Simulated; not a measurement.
# FeAlO5, r2SCAN: a self-consistent calculation at fixed positions

Program: an electronic-structure code (development build), plane waves with its own PAW datasets. The cell is a known structure type with other elements put in, then strained and with its atoms displaced. It was generated, and needn't be a real material.

## Input

Lengths are in Å, energies in eV and positions fractional. Keys for the starting density, mixing and convergence are left out.

```yaml
crystal:
  lattice:
    - [0.045832, 0.053871, 3.270071]
    - [3.519507, -2.741588, 1.635924]
    - [3.535784, 2.815972, -1.540214]
  atoms:
    - { symbol: Fe, position: [0.937379, 0.970471, 0.954272], spin: 4.0 }
    - { symbol: Al, position: [0.951365, 0.516945, 0.492547], spin: 0.0 }
    - { symbol: O, position: [0.000101, 0.740191, 0.744865], spin: 0.0 }
    - { symbol: O, position: [0.055637, 0.250448, 0.288326], spin: 0.0 }
    - { symbol: O, position: [0.484943, 0.500293, 0.511608], spin: 0.0 }
    - { symbol: O, position: [0.678057, 0.796562, 0.194683], spin: 0.0 }
    - { symbol: O, position: [0.349375, 0.20507, 0.82367], spin: 0.0 }
kpoints:
  mp_grid: { grid: [6, 4, 4], shift: [0.0, 0.0, 0.5] }
magnetization:
  spin_polarized: true
scf:
  occupations: { method: fermi_dirac }
hamiltonian:
  pseudopotentials: { kind: paw }
  xc: r2scan
basis:
  ecutwfc: 500
```

## Result

- Free energy: -7861.3755 eV per cell, -1123.0536 eV per atom (its zero depends on the PAW datasets)
- Energy extrapolated to zero smearing: -7861.3518 eV per cell
- Valence electrons: 49
- k-points at the start of the run: 48
- Spin: collinear
- Total spin moment of the cell: about 1.0 μB

Electrons near each atom are the smooth valence density's integral over a sphere (radii in Å: Fe 1.40, Al 1.40, O 0.95). The spheres may overlap, only waves up to 11 Å⁻¹ are summed, and the values aren't ionic charges. The spin moments are the program's own, from other spheres that don't overlap.

| Atom | Electrons | Spin moment, μB |
|---|---|---|
| Fe 1 | 17.40 | 2.21 |
| Al 2 | 7.66 | 0.01 |
| O 3 | 5.92 | 0.25 |
| O 4 | 5.48 | -0.91 |
| O 5 | 5.84 | -0.46 |
| O 6 | 5.77 | -0.21 |
| O 7 | 5.73 | -0.14 |

Long-wave Fourier components of the smooth valence density, as its integral over the cell times exp(-iG·r), in electrons:

| h k l | d, Å | Re | Im |
|---|---|---|---|
| 0 0 1 | 4.435 | 8.71 | 3.95 |
| 0 1 0 | 4.345 | 8.89 | 2.62 |
| 0 1 1 | 3.526 | 16.5 | 5.22 |
| 1 1 0 | 2.996 | 2.86 | 7.53 |
| 1 0 -1 | 2.935 | 6.40 | 1.91 |
| 1 0 0 | 2.865 | 9.93 | 2.87 |
| 0 1 -1 | 2.804 | 17.1 | -0.09 |
| 1 1 -1 | 2.784 | 13.4 | 2.09 |
| 1 1 1 | 2.262 | -8.11 | 9.35 |
| 0 0 2 | 2.217 | 0.03 | 6.41 |
| 1 2 0 | 2.199 | -3.64 | 6.76 |
| 1 -1 -1 | 2.187 | -3.77 | -0.57 |
| 0 1 2 | 2.184 | 8.25 | 5.78 |
| 0 2 0 | 2.173 | -0.47 | 2.93 |

This state isn't known to be the ground state.
